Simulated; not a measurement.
# AgDy, PBE: a self-consistent calculation at fixed positions

Program: an electronic-structure code (development build), plane waves with its own PAW datasets. The cell is a known structure type with other elements put in, then strained and with its atoms displaced. It was generated, and needn't be a real material.

## Input

Lengths are in Å, energies in eV and positions fractional. Keys for the starting density, mixing and convergence are left out.

```yaml
crystal:
  lattice:
    - [3.665622, -0.02639, 0.019037]
    - [-0.02639, 3.649773, 0.009491]
    - [0.018915, 0.00943, 3.648769]
  atoms:
    - { symbol: Ag, position: [0.4867, 0.502781, 0.523359] }
    - { symbol: Dy, position: [0.00662, 0.021666, 0.046322] }
kpoints:
  mp_grid: { grid: [5, 5, 5], shift: [0.0, 0.5, 0.5] }
magnetization:
  spin_polarized: false
scf:
  occupations: { method: fermi_dirac }
  lower_state_search: "off"
hamiltonian:
  pseudopotentials: { kind: paw }
  xc: pbe
basis:
  ecutwfc: 420
```

## Result

- Free energy: -18193.0960 eV per cell, -9096.5480 eV per atom (its zero depends on the PAW datasets)
- Energy extrapolated to zero smearing: -18192.7014 eV per cell
- Valence electrons: 39
- k-points at the start of the run: 63
- Spin: not polarised

Electrons near each atom are the smooth valence density's integral over a sphere (radii in Å: Ag 1.40, Dy 1.40). The spheres may overlap, only waves up to 11 Å⁻¹ are summed, and the values aren't ionic charges.

| Atom | Electrons |
|---|---|
| Ag 1 | 18.11 |
| Dy 2 | 17.87 |

Long-wave Fourier components of the smooth valence density, as its integral over the cell times exp(-iG·r), in electrons:

| h k l | d, Å | Re | Im |
|---|---|---|---|
| 1 0 0 | 3.665 | 0.05 | -1.80 |
| 0 1 0 | 3.650 | -0.14 | -1.70 |
| 0 0 1 | 3.649 | -0.45 | -2.02 |
| 1 -1 0 | 2.605 | 22.5 | 2.21 |
| 1 0 1 | 2.599 | 21.9 | -4.42 |
| 0 1 1 | 2.587 | 21.3 | -6.51 |
| 0 1 -1 | 2.573 | 22.1 | 3.17 |
| 1 0 -1 | 2.572 | 21.7 | 5.31 |
| 1 1 0 | 2.568 | 22.1 | -1.26 |
| 1 -1 1 | 2.124 | 0.30 | -1.43 |
| 1 -1 -1 | 2.116 | 0.06 | 1.35 |
| 1 1 1 | 2.111 | -0.50 | -3.52 |
| 1 1 -1 | 2.089 | 0.62 | -0.81 |
| 2 0 0 | 1.833 | 14.9 | 0.58 |

This state isn't known to be the ground state.
